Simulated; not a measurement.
# Cr6Ir2, a composed functional: a self-consistent calculation at fixed positions

Program: an electronic-structure code (development build), plane waves with its own PAW datasets. The cell is strained, with displaced atoms. It was generated, and needn't be a real material.

## Input

Lengths are in Å, energies in eV and positions fractional. Keys for the starting density, mixing and convergence are left out.

```yaml
crystal:
  lattice:
    - [4.635628, 0.147111, 0.013386]
    - [0.147111, 4.7093, 0.075381]
    - [0.013386, 0.075381, 4.666199]
  atoms:
    - { symbol: Cr, position: [0.233078, 0.046048, 0.474274] }
    - { symbol: Cr, position: [0.456123, 0.816413, 0.989111] }
    - { symbol: Cr, position: [0.723408, 0.006657, 0.516658] }
    - { symbol: Cr, position: [0.50311, 0.265523, 0.011966] }
    - { symbol: Cr, position: [0.992077, 0.582457, 0.7159] }
    - { symbol: Cr, position: [0.052465, 0.481427, 0.275886] }
    - { symbol: Ir, position: [0.995772, 0.039377, 0.022924] }
    - { symbol: Ir, position: [0.500433, 0.458679, 0.489154] }
kpoints:
  mp_grid: { grid: [4, 4, 4], shift: [0.5, 0.5, 0.0] }
magnetization:
  spin_polarized: false
scf:
  occupations: { method: fermi_dirac, width: 0.0481 }
  lower_state_search: "off"
hamiltonian:
  pseudopotentials: { kind: paw }
  xc:
    exchange: { pbe: { weight: 1.0, kappa: 1.159, mu: 0.1301 } }
    correlation: lda
basis:
  ecutwfc: 420
```

## Result

- Free energy: -44014.2548 eV per cell, -5501.7818 eV per atom (its zero depends on the PAW datasets)
- Energy extrapolated to zero smearing: -44014.2124 eV per cell
- Valence electrons: 118
- k-points at the start of the run: 32
- Spin: not polarised

Electrons near each atom are the smooth valence density's integral over a sphere (radii in Å: Cr 1.40, Ir 1.40). The spheres may overlap, only waves up to 11 Å⁻¹ are summed, and the values aren't ionic charges.

| Atom | Electrons |
|---|---|
| Cr 1 | 14.23 |
| Cr 2 | 13.95 |
| Cr 3 | 14.07 |
| Cr 4 | 14.13 |
| Cr 5 | 13.88 |
| Cr 6 | 14.25 |
| Ir 7 | 16.43 |
| Ir 8 | 16.52 |

Long-wave Fourier components of the smooth valence density, as its integral over the cell times exp(-iG·r), in electrons:

| h k l | d, Å | Re | Im |
|---|---|---|---|
| 0 1 0 | 4.700 | 4.80 | -7.14 |
| 0 0 1 | 4.664 | -4.37 | -3.71 |
| 1 0 0 | 4.629 | -0.91 | -5.88 |
| 1 1 0 | 3.407 | -0.86 | 7.32 |
| 0 1 1 | 3.365 | -0.24 | 2.12 |
| 1 0 1 | 3.292 | -7.22 | -2.50 |
| 1 0 -1 | 3.279 | 4.93 | -1.17 |
| 0 1 -1 | 3.259 | 16.3 | 1.33 |
| 1 -1 0 | 3.199 | -0.55 | -2.63 |
| 1 1 1 | 2.786 | 2.36 | -6.75 |
| 1 1 -1 | 2.717 | 8.80 | -4.46 |
| 1 -1 -1 | 2.662 | -8.78 | 4.90 |
| 1 -1 1 | 2.615 | 1.51 | 0.07 |
| 0 2 0 | 2.350 | 25.9 | -2.34 |

This state isn't known to be the ground state.
